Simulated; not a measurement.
# Ti2S4Li2, RPBE +U: a self-consistent calculation at fixed positions

Program: an electronic-structure code (development build), plane waves with its own PAW datasets. The cell matches entry 1508368 of the Crystallography Open Database, at 1.003 times its volume per atom.

## Input

Lengths are in Å, energies in eV and positions fractional. Keys for the starting density, mixing and convergence are left out.

```yaml
crystal:
  lattice:
    - [1.70576084, 2.95446647, 0.0]
    - [5.11728252, -2.95446647, 0.0]
    - [0.0, 0.0, 5.7049564]
  atoms:
    - { symbol: Ti, position: [0.0, 0.0, 0.0] }
    - { symbol: Ti, position: [0.5, 0.5, 0.0] }
    - { symbol: S, position: [0.0, 0.3333, 0.25] }
    - { symbol: S, position: [0.5, 0.8333, 0.25] }
    - { symbol: S, position: [0.0, 0.6667, 0.75] }
    - { symbol: S, position: [0.5, 0.1667, 0.75] }
    - { symbol: Li, position: [0.0, 0.0, 0.5] }
    - { symbol: Li, position: [0.5, 0.5, 0.5] }
kpoints:
  mp_grid: { grid: [5, 3, 3], shift: [0.5, 0.0, 0.5] }
magnetization:
  spin_polarized: true
scf:
  occupations: { method: fermi_dirac, width: 0.1409 }
hamiltonian:
  pseudopotentials: { kind: paw }
  xc: rpbe
  hubbard:
    projectors: all-electron-ortho-atomic
    sites: [{ species: Ti, l: d, u: 4.24, j: 0.75 }]
basis:
  ecutwfc: 420
```

## Result

- Free energy: -9045.8329 eV per cell, -1130.7291 eV per atom (its zero depends on the PAW datasets)
- Energy extrapolated to zero smearing: -9045.8291 eV per cell
- Valence electrons: 54
- k-points at the start of the run: 23 (the crystal's symmetry wasn't imposed)
- Spin: collinear
- Total spin moment of the cell: about 2.0 μB

Electrons near each atom are the smooth valence density's integral over a sphere (radii in Å: Ti 1.40, S 1.32, Li 1.40). The spheres may overlap, only waves up to 11 Å⁻¹ are summed, and the values aren't ionic charges. The spin moments are the program's own, from other spheres that don't overlap.

| Atom | Electrons | Spin moment, μB |
|---|---|---|
| Ti 1 | 11.12 | 0.77 |
| Ti 2 | 11.12 | 0.77 |
| S 3 | 5.60 | 0.00 |
| S 4 | 5.60 | 0.00 |
| S 5 | 5.60 | 0.00 |
| S 6 | 5.60 | 0.00 |
| Li 7 | 3.22 | 0.01 |
| Li 8 | 3.22 | 0.01 |

Long-wave Fourier components of the smooth valence density, as its integral over the cell times exp(-iG·r), in electrons:

| h k l | d, Å | Re | Im |
|---|---|---|---|
| 0 0 1 | 5.705 | 15.2 | 0.00 |
| 1 -1 0 | 2.954 | 12.8 | 0.00 |
| 0 2 0 | 2.954 | 12.8 | 0.00 |
| 1 1 0 | 2.954 | 12.8 | 0.00 |
| 1 0 1 | 2.928 | 0.07 | 0.00 |
| 1 0 -1 | 2.928 | -0.07 | 0.00 |
| 0 0 2 | 2.853 | 7.70 | 0.00 |
| 1 -1 1 | 2.623 | 16.6 | 0.00 |
| 1 -1 -1 | 2.623 | 2.33 | 0.00 |
| 0 2 1 | 2.623 | 16.6 | 0.00 |
| 0 2 -1 | 2.623 | 2.27 | 0.00 |
| 1 1 1 | 2.623 | 2.33 | 0.00 |
| 1 1 -1 | 2.623 | 16.6 | 0.00 |
| 1 -2 0 | 2.233 | -0.06 | 0.00 |

This state isn't known to be the ground state.
